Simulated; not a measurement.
# Mn2Sr2In2, HSE06: a self-consistent calculation at fixed positions

Program: an electronic-structure code (development build), plane waves with its own PAW datasets. The cell is a known structure type with other elements put in, at an estimated volume. It was generated, and needn't be a real material.

## Input

Lengths are in Å, energies in eV and positions fractional. Keys for the starting density, mixing and convergence are left out.

```yaml
crystal:
  lattice:
    - [4.539688, 0.0, 0.0]
    - [0.0, 4.539688, 0.0]
    - [0.0, 0.0, 7.98985]
  atoms:
    - { symbol: Mn, position: [0.0, 0.0, 0.0], spin: 4.5 }
    - { symbol: Mn, position: [0.5, 0.5, 0.0], spin: -4.5 }
    - { symbol: Sr, position: [0.5, 0.0, 0.668] }
    - { symbol: Sr, position: [0.0, 0.5, 0.332] }
    - { symbol: In, position: [0.5, 0.0, 0.1905] }
    - { symbol: In, position: [0.0, 0.5, 0.8095] }
kpoints:
  mp_grid: { grid: [4, 4, 3], shift: [0, 0, 0] }
magnetization:
  spin_polarized: true
scf:
  occupations: { method: fermi_dirac, width: 0.0366 }
hamiltonian:
  pseudopotentials: { kind: paw }
  xc: hse06
basis:
  ecutwfc: 420
```

## Result

- Free energy: -26094.2886 eV per cell, -4349.0481 eV per atom (its zero depends on the PAW datasets)
- Energy extrapolated to zero smearing: -26094.2858 eV per cell
- Valence electrons: 76
- k-points at the start of the run: 12
- Spin: collinear
- Total spin moment of the cell: about 0.0 μB

Electrons near each atom are the smooth valence density's integral over a sphere (radii in Å: Mn 1.40, Sr 1.40, In 1.40). The spheres may overlap, only waves up to 11 Å⁻¹ are summed, and the values aren't ionic charges. The spin moments are the program's own, from other spheres that don't overlap.

| Atom | Electrons | Spin moment, μB |
|---|---|---|
| Mn 1 | 14.02 | 4.38 |
| Mn 2 | 14.02 | -4.38 |
| Sr 3 | 8.01 | 0.00 |
| Sr 4 | 8.01 | 0.00 |
| In 5 | 11.68 | 0.00 |
| In 6 | 11.68 | 0.00 |

Long-wave Fourier components of the smooth valence density, as its integral over the cell times exp(-iG·r), in electrons:

| h k l | d, Å | Re | Im |
|---|---|---|---|
| 0 0 1 | 7.990 | 28.4 | 0.00 |
| 0 0 2 | 3.995 | 3.44 | 0.00 |
| 0 1 1 | 3.947 | 0.00 | -6.88 |
| 0 1 -1 | 3.947 | 0.00 | 6.88 |
| 1 0 1 | 3.947 | 0.00 | 6.88 |
| 1 0 -1 | 3.947 | 0.00 | -6.88 |
| 1 1 0 | 3.210 | -4.53 | 0.00 |
| 1 -1 0 | 3.210 | -4.53 | 0.00 |
| 0 1 2 | 2.999 | 0.00 | -18.1 |
| 0 1 -2 | 2.999 | 0.00 | 18.1 |
| 1 0 2 | 2.999 | 0.00 | 18.1 |
| 1 0 -2 | 2.999 | 0.00 | -18.1 |
| 1 1 1 | 2.979 | 19.5 | 0.00 |
| 1 1 -1 | 2.979 | 19.5 | 0.00 |

This state isn't known to be the ground state.
